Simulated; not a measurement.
# NbH2, r2SCAN: a self-consistent calculation at fixed positions

Program: an electronic-structure code (development build), plane waves with its own PAW datasets. The cell matches entry 9009022 of the Crystallography Open Database, at 1.001 times its volume per atom.

## Input

Lengths are in Å, energies in eV and positions fractional. Keys for the starting density, mixing and convergence are left out.

```yaml
crystal:
  lattice:
    - [0.0, 2.28212899, 2.28212899]
    - [2.28212899, 0.0, 2.28212899]
    - [2.28212899, 2.28212899, 0.0]
  atoms:
    - { symbol: Nb, position: [0.0, 0.0, 0.0] }
    - { symbol: H, position: [0.25, 0.25, 0.25] }
    - { symbol: H, position: [0.75, 0.75, 0.75] }
kpoints:
  mp_grid: { grid: [7, 7, 7], shift: [0.0, 0.0, 0.0] }
magnetization:
  spin_polarized: false
scf:
  occupations: { method: fermi_dirac, width: 0.0134 }
  lower_state_search: "off"
hamiltonian:
  pseudopotentials: { kind: paw }
  xc: r2scan
basis:
  ecutwfc: 500
```

## Result

- Free energy: -4596.3348 eV per cell, -1532.1116 eV per atom (its zero depends on the PAW datasets)
- Energy extrapolated to zero smearing: -4596.3336 eV per cell
- Valence electrons: 15
- k-points at the start of the run: 20
- Spin: not polarised

Electrons near each atom are the smooth valence density's integral over a sphere (radii in Å: Nb 1.40, H 0.66). The spheres may overlap, only waves up to 11 Å⁻¹ are summed, and the values aren't ionic charges.

| Atom | Electrons |
|---|---|
| Nb 1 | 11.48 |
| H 2 | 0.76 |
| H 3 | 0.76 |

Long-wave Fourier components of the smooth valence density, as its integral over the cell times exp(-iG·r), in electrons:

| h k l | d, Å | Re | Im |
|---|---|---|---|
| 0 0 1 | 2.635 | 5.75 | 0.00 |
| 0 1 0 | 2.635 | 5.75 | 0.00 |
| 1 0 0 | 2.635 | 5.75 | 0.00 |
| 1 1 1 | 2.635 | 5.75 | 0.00 |
| 0 1 1 | 2.282 | 3.61 | 0.00 |
| 1 0 1 | 2.282 | 3.61 | 0.00 |
| 1 1 0 | 2.282 | 3.61 | 0.00 |
| 0 1 -1 | 1.614 | 2.91 | 0.00 |
| 1 0 -1 | 1.614 | 2.91 | 0.00 |
| 1 1 2 | 1.614 | 2.91 | 0.00 |
| 1 2 1 | 1.614 | 2.91 | 0.00 |
| 1 -1 0 | 1.614 | 2.91 | 0.00 |
| 2 1 1 | 1.614 | 2.91 | 0.00 |
| 1 1 -1 | 1.376 | 1.28 | 0.00 |

This state isn't known to be the ground state.
